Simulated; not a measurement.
# Yb6Se6, PBE: a self-consistent calculation at fixed positions

Program: an electronic-structure code (development build), plane waves with its own PAW datasets. The cell is a slab in vacuum. It was generated, and needn't be a real material.

## Input

Lengths are in Å, energies in eV and positions fractional. Keys for the starting density, mixing and convergence are left out.

```yaml
crystal:
  lattice:
    - [4.114833, 0.0, 0.0]
    - [1.949283, 3.447248, 0.0]
    - [0.0, 0.0, 32.341963]
  atoms:
    - { symbol: Yb, position: [0.090641, 0.008031, 0.024815] }
    - { symbol: Yb, position: [0.3692, 0.391064, 0.130778] }
    - { symbol: Yb, position: [0.640698, 0.837615, 0.24102] }
    - { symbol: Yb, position: [0.943506, 0.236005, 0.346025] }
    - { symbol: Yb, position: [0.227399, 0.570315, 0.446853] }
    - { symbol: Yb, position: [0.465801, 0.91806, 0.557411] }
    - { symbol: Se, position: [0.771207, 0.703251, 0.077197] }
    - { symbol: Se, position: [0.038778, 0.167329, 0.181594] }
    - { symbol: Se, position: [0.29474, 0.494788, 0.292148] }
    - { symbol: Se, position: [0.597609, 0.90204, 0.393719] }
    - { symbol: Se, position: [0.894257, 0.196439, 0.502449] }
    - { symbol: Se, position: [0.192394, 0.624414, 0.604198] }
kpoints:
  mp_grid: { grid: [5, 5, 1], shift: [0.0, 0.0, 0.0] }
magnetization:
  spin_polarized: false
scf:
  occupations: { method: fermi_dirac }
  lower_state_search: "off"
hamiltonian:
  pseudopotentials: { kind: paw }
  xc: pbe
basis:
  ecutwfc: 420
```

## Result

- Free energy: -115603.8106 eV per cell, -9633.6509 eV per atom (its zero depends on the PAW datasets)
- Energy extrapolated to zero smearing: -115603.5286 eV per cell
- Valence electrons: 240
- k-points at the start of the run: 13
- Spin: not polarised

Electrons near each atom are the smooth valence density's integral over a sphere (radii in Å: Yb 1.40, Se 1.40). The spheres may overlap, only waves up to 11 Å⁻¹ are summed, and the values aren't ionic charges.

| Atom | Electrons |
|---|---|
| Yb 1 | 22.00 |
| Yb 2 | 22.16 |
| Yb 3 | 22.05 |
| Yb 4 | 22.13 |
| Yb 5 | 22.05 |
| Yb 6 | 22.12 |
| Se 7 | 15.21 |
| Se 8 | 15.21 |
| Se 9 | 15.21 |
| Se 10 | 15.25 |
| Se 11 | 15.17 |
| Se 12 | 15.05 |

Long-wave Fourier components of the smooth valence density, as its integral over the cell times exp(-iG·r), in electrons:

| h k l | d, Å | Re | Im |
|---|---|---|---|
| 0 0 1 | 32.342 | -41.8 | -101 |
| 0 0 2 | 16.171 | 33.5 | -29.8 |
| 0 0 3 | 10.781 | -7.19 | -5.90 |
| 0 0 4 | 8.085 | -2.66 | -34.1 |
| 0 0 5 | 6.468 | 14.8 | -0.34 |
| 0 0 6 | 5.390 | -11.3 | -10.0 |
| 0 0 7 | 4.620 | 18.1 | -13.6 |
| 0 0 8 | 4.043 | 6.39 | 0.56 |
| 0 0 9 | 3.594 | 13.7 | -36.6 |
| 1 0 0 | 3.582 | 7.29 | -23.9 |
| 1 0 1 | 3.560 | 18.5 | 5.36 |
| 1 0 -1 | 3.560 | 6.18 | 9.84 |
| 1 0 2 | 3.497 | -1.94 | -4.49 |
| 1 0 -2 | 3.497 | 29.5 | -27.9 |

This state isn't known to be the ground state.
